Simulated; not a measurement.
# MnNbF6, PBE with spin-orbit coupling: a self-consistent calculation at fixed positions

Program: an electronic-structure code (development build), plane waves with its own PAW datasets. The cell is strained, with displaced atoms. It was generated, and needn't be a real material.

## Input

Lengths are in Å, energies in eV and positions fractional. Keys for the starting density, mixing and convergence are left out.

```yaml
crystal:
  lattice:
    - [5.474183, 0.007716, -0.010525]
    - [-2.730409, 4.75135, 0.005408]
    - [-0.013836, -3.169986, 4.874213]
  atoms:
    - { symbol: Mn, position: [0.512308, 0.041322, 0.52565], spin: 4.5, spin_axis: [-0.00238, -0.5452, 0.8383] }
    - { symbol: Nb, position: [0.957798, 0.941539, 0.960541], spin: 1, spin_axis: [-0.00238, -0.5452, 0.8383] }
    - { symbol: F, position: [0.355411, 0.476168, 0.267007] }
    - { symbol: F, position: [0.797417, 0.176057, 0.230274] }
    - { symbol: F, position: [0.110317, 0.84479, 0.224263] }
    - { symbol: F, position: [0.668617, 0.541636, 0.779713] }
    - { symbol: F, position: [0.217932, 0.847208, 0.743526] }
    - { symbol: F, position: [0.911117, 0.099143, 0.770279] }
kpoints:
  mp_grid: { grid: [4, 5, 4], shift: [0.5, 0.0, 0.5] }
magnetization:
  noncollinear: true
  spin_orbit: true
scf:
  occupations: { method: fermi_dirac, width: 0.1455 }
hamiltonian:
  pseudopotentials: { kind: paw_fr }
  xc: pbe
basis:
  ecutwfc: 420
```

## Result

- Free energy: -13305.0762 eV per cell, -1663.1345 eV per atom (its zero depends on the PAW datasets)
- Energy extrapolated to zero smearing: -13304.9671 eV per cell
- Valence electrons: 70
- k-points at the start of the run: 80
- Spin: spinor wavefunctions
- Total spin moment of the cell: about (-1.5, 0.8, 3.6) μB

Electrons near each atom are the smooth valence density's integral over a sphere (radii in Å: Mn 1.40, Nb 1.40, F 0.96). The spheres may overlap, only waves up to 11 Å⁻¹ are summed, and the values aren't ionic charges. The spin moments are the program's own, under a smooth weight round each atom that overlaps its neighbours', so an atom can show some of a neighbour's spin and they needn't add up to the total.

| Atom | Electrons | Spin moment (x, y, z), μB |
|---|---|---|
| Mn 1 | 13.71 | -1.56, 0.84, 3.77 |
| Nb 2 | 12.70 | 0.18, -0.14, -0.45 |
| F 3 | 6.66 | -0.02, 0.01, 0.05 |
| F 4 | 6.69 | 0.00, -0.01, -0.01 |
| F 5 | 6.69 | -0.02, 0.01, 0.06 |
| F 6 | 6.94 | -0.03, 0.01, 0.08 |
| F 7 | 6.72 | -0.01, 0.00, 0.04 |
| F 8 | 6.81 | 0.01, -0.01, -0.03 |

Long-wave Fourier components of the smooth valence density, as the integral over the cell of the density times exp(-iG·r), in electrons:

| h k l | d, Å | Re | Im |
|---|---|---|---|
| 0 0 1 | 4.874 | -0.27 | 3.97 |
| 0 1 -1 | 4.522 | 2.44 | -0.64 |
| 1 0 0 | 4.513 | 3.02 | 2.79 |
| 1 -1 0 | 4.512 | -1.18 | -3.93 |
| 1 0 -1 | 3.989 | 26.7 | 2.61 |
| 0 1 0 | 3.986 | 21.9 | 1.78 |
| 1 -1 1 | 3.970 | 25.5 | 3.41 |
| 1 -1 -1 | 2.899 | 10.8 | -1.99 |
| 0 1 -2 | 2.898 | 12.9 | 2.07 |
| 1 0 1 | 2.893 | 12.0 | 3.47 |
| 1 1 -1 | 2.747 | 3.05 | 1.00 |
| 1 -2 1 | 2.740 | -1.82 | 5.17 |
| 2 -1 0 | 2.737 | 4.13 | 3.46 |
| 1 0 -2 | 2.494 | -6.86 | -0.94 |

This state isn't known to be the ground state.
